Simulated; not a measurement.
# Cu4Rb4O4, PBE +U: a self-consistent calculation at fixed positions

Program: an electronic-structure code (development build), plane waves with its own PAW datasets. The cell matches entry 1536955 of the Crystallography Open Database, at 0.987 times its volume per atom.

## Input

Lengths are in Å, energies in eV and positions fractional. Keys for the starting density, mixing and convergence are left out.

```yaml
crystal:
  lattice:
    - [-4.74913897, 4.74913897, 2.8929877]
    - [4.74913897, -4.74913897, 2.8929877]
    - [4.74913897, 4.74913897, -2.8929877]
  atoms:
    - { symbol: Cu, position: [0.1354, 0.1354, 0.2708], spin: 1.0 }
    - { symbol: Cu, position: [0.1354, 0.8646, 0.0], spin: 1.0 }
    - { symbol: Cu, position: [0.8646, 0.8646, 0.7292], spin: 1.0 }
    - { symbol: Cu, position: [0.8646, 0.1354, 0.0], spin: 1.0 }
    - { symbol: Rb, position: [0.1923, 0.5, 0.6923], spin: 0.0 }
    - { symbol: Rb, position: [0.5, 0.8077, 0.3077], spin: 0.0 }
    - { symbol: Rb, position: [0.8077, 0.5, 0.3077], spin: 0.0 }
    - { symbol: Rb, position: [0.5, 0.1923, 0.6923], spin: 0.0 }
    - { symbol: O, position: [0.0, 0.2697, 0.2697], spin: 0.0 }
    - { symbol: O, position: [0.2697, 0.0, 0.2697], spin: 0.0 }
    - { symbol: O, position: [0.0, 0.7303, 0.7303], spin: 0.0 }
    - { symbol: O, position: [0.7303, 0.0, 0.7303], spin: 0.0 }
kpoints:
  mp_grid: { grid: [4, 4, 3], shift: [0.5, 0.5, 0.5] }
magnetization:
  spin_polarized: true
scf:
  occupations: { method: methfessel_paxton, width: 0.0414 }
  lower_state_search: "off"
hamiltonian:
  pseudopotentials: { kind: paw }
  xc: pbe
  hubbard:
    projectors: all-electron-ortho-atomic
    sites: [{ species: Cu, l: d, u_eff: 5.6 }]
basis:
  ecutwfc: 420
```

## Result

- Free energy: -41838.1446 eV per cell, -3486.5121 eV per atom (its zero depends on the PAW datasets)
- Energy extrapolated to zero smearing: -41838.1446 eV per cell
- Valence electrons: 136
- k-points at the start of the run: 16
- Spin: collinear, with every site's spin moment under 0.01 μB

Electrons near each atom are the smooth valence density's integral over a sphere (radii in Å: Cu 1.40, Rb 1.40, O 0.95). The spheres may overlap, only waves up to 11 Å⁻¹ are summed, and the values aren't ionic charges.

| Atom | Electrons |
|---|---|
| Cu 1 | 19.29 |
| Cu 2 | 19.29 |
| Cu 3 | 19.29 |
| Cu 4 | 19.29 |
| Rb 5 | 7.47 |
| Rb 6 | 7.47 |
| Rb 7 | 7.47 |
| Rb 8 | 7.47 |
| O 9 | 5.67 |
| O 10 | 5.67 |
| O 11 | 5.67 |
| O 12 | 5.67 |

Long-wave Fourier components of the smooth valence density, as the integral over the cell of the density times exp(-iG·r), in electrons:

| h k l | d, Å | Re | Im |
|---|---|---|---|
| 0 0 1 | 6.716 | 17.6 | 0.00 |
| 1 -1 0 | 6.716 | 17.6 | 0.00 |
| 0 1 0 | 4.941 | 46.4 | 0.00 |
| 0 1 -1 | 4.941 | 46.4 | 0.00 |
| 1 0 0 | 4.941 | 46.4 | 0.00 |
| 1 0 -1 | 4.941 | 46.4 | 0.00 |
| 1 -1 1 | 4.749 | -5.37 | 0.00 |
| 1 -1 -1 | 4.749 | -5.37 | 0.00 |
| 0 1 1 | 3.424 | -5.20 | 0.00 |
| 0 1 -2 | 3.424 | -5.20 | 0.00 |
| 1 0 1 | 3.424 | -5.20 | 0.00 |
| 1 0 -2 | 3.424 | -5.20 | 0.00 |
| 1 -2 0 | 3.424 | -5.20 | 0.00 |
| 1 -2 1 | 3.424 | -5.20 | 0.00 |

This state isn't known to be the ground state.
